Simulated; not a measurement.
# TmSe, r2SCAN +U: a self-consistent calculation at fixed positions

Program: an electronic-structure code (development build), plane waves with its own PAW datasets. The cell is strained, with displaced atoms. It was generated, and needn't be a real material.

## Input

Lengths are in Å, energies in eV and positions fractional. Keys for the starting density, mixing and convergence are left out.

```yaml
crystal:
  lattice:
    - [-0.004591, 2.820998, 2.847007]
    - [2.864539, -0.010014, 2.85243]
    - [2.856307, 2.818189, -0.001782]
  atoms:
    - { symbol: Tm, position: [0.441773, 0.501561, 0.548757] }
    - { symbol: Se, position: [0.082689, 0.953438, 0.076419] }
kpoints:
  mp_grid: { grid: [6, 6, 6], shift: [0.0, 0.0, 0.5] }
magnetization:
  spin_polarized: false
scf:
  occupations: { method: fermi_dirac, width: 0.0209 }
hamiltonian:
  pseudopotentials: { kind: paw }
  xc: r2scan
  hubbard:
    projectors: all-electron-ortho-atomic
    sites: [{ species: Tm, l: f, u: 3.5, j: 0.64 }]
basis:
  ecutwfc: 500
```

## Result

- Free energy: -18402.2143 eV per cell, -9201.1072 eV per atom (its zero depends on the PAW datasets)
- Energy extrapolated to zero smearing: -18402.2065 eV per cell
- Valence electrons: 39
- k-points at the start of the run: 108
- Spin: not polarised

Electrons near each atom are the smooth valence density's integral over a sphere (radii in Å: Tm 1.40, Se 1.40). The spheres may overlap, only waves up to 11 Å⁻¹ are summed, and the values aren't ionic charges.

| Atom | Electrons |
|---|---|
| Tm 1 | 21.14 |
| Se 2 | 15.43 |

Eigenvalues of the Hubbard occupation matrices (for one spin):

- Tm 1 4f: 0.48 0.98 0.99 0.99 0.99 0.99 1.00

Long-wave Fourier components of the smooth valence density, as the integral over the cell of the density times exp(-iG·r), in electrons:

| h k l | d, Å | Re | Im |
|---|---|---|---|
| 0 1 0 | 3.295 | -5.54 | 3.54 |
| 1 0 0 | 3.287 | -5.50 | -11.8 |
| 0 0 1 | 3.283 | -5.58 | -0.35 |
| 1 1 1 | 3.280 | -7.83 | -8.41 |
| 0 1 1 | 2.863 | 25.2 | -6.80 |
| 1 1 0 | 2.851 | 24.8 | 2.98 |
| 1 0 1 | 2.825 | 20.9 | -7.95 |
| 1 2 1 | 2.021 | 19.0 | -2.69 |
| 1 0 -1 | 2.019 | 17.1 | 7.06 |
| 1 -1 0 | 2.015 | 16.3 | -1.35 |
| 0 1 -1 | 2.009 | 16.8 | 8.87 |
| 1 1 2 | 2.006 | 14.3 | -10.2 |
| 2 1 1 | 2.004 | 13.3 | -2.58 |
| 0 2 1 | 1.727 | -2.88 | 3.90 |

This state isn't known to be the ground state. Spin polarisation was switched off, and a magnetic state may lie much lower.
